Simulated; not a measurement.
# P2Ag2K4, r2SCAN: a self-consistent calculation at fixed positions

Program: an electronic-structure code (development build), plane waves with its own PAW datasets. The cell is strained, with displaced atoms. It was generated, and needn't be a real material.

## Input

Lengths are in Å, energies in eV and positions fractional. Keys for the starting density, mixing and convergence are left out.

```yaml
crystal:
  lattice:
    - [4.826706, 3.880487, 0.001169]
    - [4.791079, -3.835048, -0.148274]
    - [0.089405, -0.115841, -6.154771]
  atoms:
    - { symbol: P, position: [0.22252, 0.720551, 0.753894] }
    - { symbol: P, position: [0.787473, 0.231842, 0.23205] }
    - { symbol: Ag, position: [0.4932, 0.503336, 0.951479] }
    - { symbol: Ag, position: [0.500126, 0.509264, 0.520667] }
    - { symbol: K, position: [0.717732, 0.937415, 0.759751] }
    - { symbol: K, position: [0.313998, 0.050689, 0.248564] }
    - { symbol: K, position: [0.963387, 0.687706, 0.256403] }
    - { symbol: K, position: [0.023518, 0.301067, 0.748197] }
kpoints:
  mp_grid: { grid: [3, 3, 3], shift: [0.0, 0.5, 0.0] }
magnetization:
  spin_polarized: false
scf:
  occupations: { method: fermi_dirac }
  lower_state_search: "off"
hamiltonian:
  pseudopotentials: { kind: paw }
  xc: r2scan
basis:
  ecutwfc: 500
```

## Result

- Free energy: -22898.7361 eV per cell, -2862.3420 eV per atom (its zero depends on the PAW datasets)
- Energy extrapolated to zero smearing: -22898.7360 eV per cell
- Valence electrons: 84
- k-points at the start of the run: 14
- Spin: not polarised

Electrons near each atom are the smooth valence density's integral over a sphere (radii in Å: P 1.39, Ag 1.40, K 1.40). The spheres may overlap, only waves up to 11 Å⁻¹ are summed, and the values aren't ionic charges.

| Atom | Electrons |
|---|---|
| P 1 | 4.65 |
| P 2 | 4.28 |
| Ag 3 | 18.24 |
| Ag 4 | 18.09 |
| K 5 | 7.85 |
| K 6 | 7.84 |
| K 7 | 7.85 |
| K 8 | 7.87 |

Long-wave Fourier components of the smooth valence density, as the integral over the cell of the density times exp(-iG·r), in electrons:

| h k l | d, Å | Re | Im |
|---|---|---|---|
| 0 0 1 | 6.149 | 0.07 | 7.30 |
| 1 0 0 | 6.045 | -22.1 | 0.33 |
| 0 1 0 | 5.986 | -25.5 | 1.57 |
| 1 1 0 | 4.807 | 23.6 | 0.18 |
| 0 1 1 | 4.397 | 2.02 | -8.35 |
| 1 0 -1 | 4.335 | 3.50 | 5.42 |
| 1 0 1 | 4.287 | -2.98 | -5.55 |
| 0 1 -1 | 4.189 | 0.06 | 6.35 |
| 1 -1 0 | 3.856 | 22.2 | 2.70 |
| 1 1 1 | 3.844 | -0.78 | 8.83 |
| 1 1 -1 | 3.733 | 0.20 | -6.20 |
| 1 -1 -1 | 3.325 | 20.5 | -6.49 |
| 1 -1 1 | 3.212 | -21.4 | 7.51 |
| 0 0 2 | 3.075 | -1.38 | 4.55 |

This state isn't known to be the ground state.
